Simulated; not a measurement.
# Co4Ge4Ce2, PBE: a self-consistent calculation at fixed positions

Program: an electronic-structure code (development build), plane waves with its own PAW datasets. The cell is a known structure type with other elements put in, at an estimated volume. It was generated, and needn't be a real material.

## Input

Lengths are in Å, energies in eV and positions fractional. Keys for the starting density, mixing and convergence are left out.

```yaml
crystal:
  lattice:
    - [4.1340034, 0.0, 0.0]
    - [0.0, 4.1340034, 0.0]
    - [0.0, 0.0, 9.83775794]
  atoms:
    - { symbol: Co, position: [0.0, 0.0, 0.0] }
    - { symbol: Co, position: [0.5, 0.5, 0.0] }
    - { symbol: Ge, position: [0.0, 0.5, 0.86] }
    - { symbol: Ge, position: [0.5, 0.0, 0.14] }
    - { symbol: Ce, position: [0.0, 0.5, 0.26] }
    - { symbol: Ce, position: [0.5, 0.0, 0.74] }
    - { symbol: Ge, position: [0.0, 0.0, 0.5] }
    - { symbol: Ge, position: [0.5, 0.5, 0.5] }
    - { symbol: Co, position: [0.0, 0.5, 0.63] }
    - { symbol: Co, position: [0.5, 0.0, 0.37] }
kpoints:
  mp_grid: { grid: [4, 4, 2], shift: [0.0, 0.0, 0.5] }
magnetization:
  spin_polarized: true
scf:
  occupations: { method: fermi_dirac }
hamiltonian:
  pseudopotentials: { kind: paw }
  xc: pbe
basis:
  ecutwfc: 420
```

## Result

- Free energy: -50841.2338 eV per cell, -5084.1234 eV per atom (its zero depends on the PAW datasets)
- Energy extrapolated to zero smearing: -50841.0154 eV per cell
- Valence electrons: 148
- k-points at the start of the run: 6
- Spin: collinear, with every site's spin moment under 0.01 μB

Electrons near each atom are the smooth valence density's integral over a sphere (radii in Å: Co 1.39, Ge 1.40, Ce 1.40). The spheres may overlap, only waves up to 11 Å⁻¹ are summed, and the values aren't ionic charges.

| Atom | Electrons |
|---|---|
| Co 1 | 16.64 |
| Co 2 | 16.64 |
| Ge 3 | 13.28 |
| Ge 4 | 13.28 |
| Ce 5 | 9.46 |
| Ce 6 | 9.46 |
| Ge 7 | 13.22 |
| Ge 8 | 13.22 |
| Co 9 | 17.05 |
| Co 10 | 17.05 |

Long-wave Fourier components of the smooth valence density, as the integral over the cell of the density times exp(-iG·r), in electrons:

| h k l | d, Å | Re | Im |
|---|---|---|---|
| 0 0 1 | 9.838 | -0.69 | 0.00 |
| 0 0 2 | 4.919 | 31.4 | 0.00 |
| 0 1 1 | 3.811 | 0.00 | -24.6 |
| 0 1 -1 | 3.811 | 0.00 | 24.6 |
| 1 0 1 | 3.811 | 0.00 | 24.6 |
| 1 0 -1 | 3.811 | 0.00 | -24.6 |
| 0 0 3 | 3.279 | 10.7 | 0.00 |
| 0 1 2 | 3.165 | 0.00 | 5.09 |
| 0 1 -2 | 3.165 | 0.00 | -5.09 |
| 1 0 2 | 3.165 | 0.00 | -5.09 |
| 1 0 -2 | 3.165 | 0.00 | 5.09 |
| 1 1 0 | 2.923 | -8.66 | 0.00 |
| 1 -1 0 | 2.923 | -8.66 | 0.00 |
| 1 1 1 | 2.802 | 11.0 | 0.00 |

This state isn't known to be the ground state. An open f shell has many self-consistent states, and a run often ends in a higher one.
